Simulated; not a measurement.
# Y2C2I2, a composed functional: a self-consistent calculation at fixed positions

Program: an electronic-structure code (development build), plane waves with its own PAW datasets. The cell matches entry 8103927 of the Crystallography Open Database, at 1.028 times its volume per atom.

## Input

Lengths are in Å, energies in eV and positions fractional. Keys for the starting density, mixing and convergence are left out.

```yaml
crystal:
  lattice:
    - [0.0, 3.901458, 0.0]
    - [3.6199, -1.950729, 0.0]
    - [0.546255, 0.0, -10.493288]
  atoms:
    - { symbol: "Y", position: [0.147, 0.294, 0.864] }
    - { symbol: "Y", position: [0.853, 0.706, 0.136] }
    - { symbol: C, position: [0.42366, 0.84732, 0.9694] }
    - { symbol: C, position: [0.57634, 0.15268, 0.0306] }
    - { symbol: I, position: [0.1707, 0.3414, 0.3324] }
    - { symbol: I, position: [0.8293, 0.6586, 0.6676] }
kpoints:
  mp_grid: { grid: [4, 4, 1], shift: [0, 0, 0] }
magnetization:
  spin_polarized: false
scf:
  occupations: { method: gaussian, width: 0.0613 }
hamiltonian:
  pseudopotentials: { kind: paw }
  xc: { preset: r2scan0, exx: 0.352 }
basis:
  ecutwfc: 500
```

## Result

The hybrid ran on the mesh above. Its free energy and density were then corrected to a 5×5×2 mesh, by adding the change that an r2SCAN run showed between the two meshes.

- Free energy: -23284.1491 eV per cell, -3880.6915 eV per atom (its zero depends on the PAW datasets)
- Valence electrons: 64
- k-points at the start of the run: 7
- Spin: not polarised

Electrons near each atom are the smooth valence density's integral over a sphere (radii in Å: Y 1.40, C 1.06, I 1.40). The spheres may overlap, only waves up to 11 Å⁻¹ are summed, and the values aren't ionic charges.

| Atom | Electrons |
|---|---|
| Y 1 | 8.83 |
| Y 2 | 8.83 |
| C 3 | 4.26 |
| C 4 | 4.26 |
| I 5 | 15.18 |
| I 6 | 15.18 |

Long-wave Fourier components of the smooth valence density, as its integral over the cell times exp(-iG·r), in electrons:

| h k l | d, Å | Re | Im |
|---|---|---|---|
| 0 0 1 | 10.493 | 4.83 | 0.00 |
| 0 0 2 | 5.247 | -10.2 | 0.00 |
| 0 1 0 | 3.615 | -13.1 | 0.00 |
| 0 0 3 | 3.498 | 17.3 | 0.00 |
| 0 1 1 | 3.474 | -2.03 | 0.00 |
| 1 0 0 | 3.433 | 13.2 | 0.00 |
| 1 -1 0 | 3.433 | 13.2 | 0.00 |
| 0 1 -1 | 3.364 | 15.4 | 0.00 |
| 1 0 1 | 3.287 | -14.4 | 0.00 |
| 1 -1 -1 | 3.287 | -14.4 | 0.00 |
| 1 0 -1 | 3.240 | 4.12 | 0.00 |
| 1 -1 1 | 3.240 | 4.12 | 0.00 |
| 0 1 2 | 3.052 | 31.7 | 0.00 |
| 0 1 -2 | 2.907 | -14.0 | 0.00 |

This state isn't known to be the ground state.
